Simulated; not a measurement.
# Te4Os2Sc12As4Sb4, a composed functional: a self-consistent calculation at fixed positions

Program: an electronic-structure code (development build), plane waves with its own PAW datasets. The cell is a stack of two films. It was generated, and needn't be a real material.

## Input

Lengths are in Å, energies in eV and positions fractional. Keys for the starting density, mixing and convergence are left out.

```yaml
crystal:
  lattice:
    - [3.967319, -0.122725, 0.073721]
    - [-0.210218, 6.916146, 0.064768]
    - [0.430162, 0.220633, 23.359249]
  atoms:
    - { symbol: Te, position: [0.226632, 0.125565, 0.253224] }
    - { symbol: Te, position: [0.228512, 0.618123, 0.564459] }
    - { symbol: Te, position: [0.271164, 0.624823, 0.142494] }
    - { symbol: Te, position: [0.249238, 0.126344, 0.460454] }
    - { symbol: Os, position: [0.721366, 0.095879, 0.038201] }
    - { symbol: Os, position: [0.739902, 0.638674, 0.353983] }
    - { symbol: Sc, position: [0.732866, 0.743994, 0.043714] }
    - { symbol: Sc, position: [0.76342, 0.241704, 0.354346] }
    - { symbol: Sc, position: [0.761253, 0.320135, 0.16229] }
    - { symbol: Sc, position: [0.7158, 0.821774, 0.484497] }
    - { symbol: Sc, position: [0.735629, 0.815387, 0.231534] }
    - { symbol: Sc, position: [0.747788, 0.310868, 0.545279] }
    - { symbol: Sc, position: [0.241978, 0.360864, 0.042273] }
    - { symbol: Sc, position: [0.272184, 0.870682, 0.352953] }
    - { symbol: Sc, position: [0.272389, 0.501147, 0.285008] }
    - { symbol: Sc, position: [0.260347, 0.980184, 0.596669] }
    - { symbol: Sc, position: [0.209433, 0.013789, 0.113418] }
    - { symbol: Sc, position: [0.245806, 0.49248, 0.431409] }
    - { symbol: As, position: [0.502333, 0.290045, 0.688866] }
    - { symbol: As, position: [0.986685, 0.762001, 0.773023] }
    - { symbol: As, position: [0.46224, 0.231318, 0.856236] }
    - { symbol: As, position: [0.948374, 0.695147, 0.939706] }
    - { symbol: Sb, position: [0.508923, 0.79317, 0.687853] }
    - { symbol: Sb, position: [0.971279, 0.254379, 0.778684] }
    - { symbol: Sb, position: [0.461679, 0.735141, 0.857732] }
    - { symbol: Sb, position: [0.966355, 0.180346, 0.934364] }
kpoints:
  mp_grid: { grid: [5, 3, 1], shift: [0.5, 0.0, 0.0] }
magnetization:
  spin_polarized: false
scf:
  occupations: { method: fermi_dirac }
  lower_state_search: "off"
hamiltonian:
  pseudopotentials: { kind: paw }
  xc: { exchange: r2scan, correlation: pbe }
basis:
  ecutwfc: 500
```

## Result

- Free energy: -121912.2102 eV per cell, -4688.9312 eV per atom (its zero depends on the PAW datasets)
- Energy extrapolated to zero smearing: -121911.8709 eV per cell
- Valence electrons: 348
- k-points at the start of the run: 8
- Spin: not polarised

Electrons near each atom are the smooth valence density's integral over a sphere (radii in Å: Te 1.40, Os 1.40, Sc 1.40, As 1.40, Sb 1.40). The spheres may overlap, only waves up to 11 Å⁻¹ are summed, and the values aren't ionic charges.

| Atom | Electrons |
|---|---|
| Te 1 | 14.32 |
| Te 2 | 14.31 |
| Te 3 | 14.32 |
| Te 4 | 14.34 |
| Os 5 | 15.02 |
| Os 6 | 14.96 |
| Sc 7 | 9.71 |
| Sc 8 | 9.48 |
| Sc 9 | 9.43 |
| Sc 10 | 9.41 |
| Sc 11 | 9.43 |
| Sc 12 | 9.39 |
| Sc 13 | 9.57 |
| Sc 14 | 9.77 |
| Sc 15 | 9.67 |
| Sc 16 | 9.52 |
| Sc 17 | 9.69 |
| Sc 18 | 9.61 |
| As 19 | 13.76 |
| As 20 | 13.91 |
| As 21 | 14.06 |
| As 22 | 13.98 |
| Sb 23 | 12.99 |
| Sb 24 | 12.94 |
| Sb 25 | 12.92 |
| Sb 26 | 13.09 |

Long-wave Fourier components of the smooth valence density, as its integral over the cell times exp(-iG·r), in electrons:

| h k l | d, Å | Re | Im |
|---|---|---|---|
| 0 0 1 | 23.344 | 5.48 | -7.83 |
| 0 0 2 | 11.672 | -0.09 | 13.6 |
| 0 0 3 | 7.781 | -2.00 | -10.5 |
| 0 1 0 | 6.905 | 4.98 | 2.21 |
| 0 1 1 | 6.659 | 9.70 | -3.37 |
| 0 1 -1 | 6.585 | 8.21 | -11.9 |
| 0 1 2 | 5.997 | 5.38 | -8.93 |
| 0 1 -2 | 5.890 | 4.62 | 0.41 |
| 0 0 4 | 5.836 | -1.86 | -16.4 |
| 0 1 3 | 5.218 | -1.41 | 3.30 |
| 0 1 -3 | 5.113 | 6.29 | 5.19 |
| 0 0 5 | 4.669 | -14.3 | 5.44 |
| 0 1 4 | 4.503 | 18.1 | -10.5 |
| 0 1 -4 | 4.413 | 12.0 | -15.3 |

This state isn't known to be the ground state.
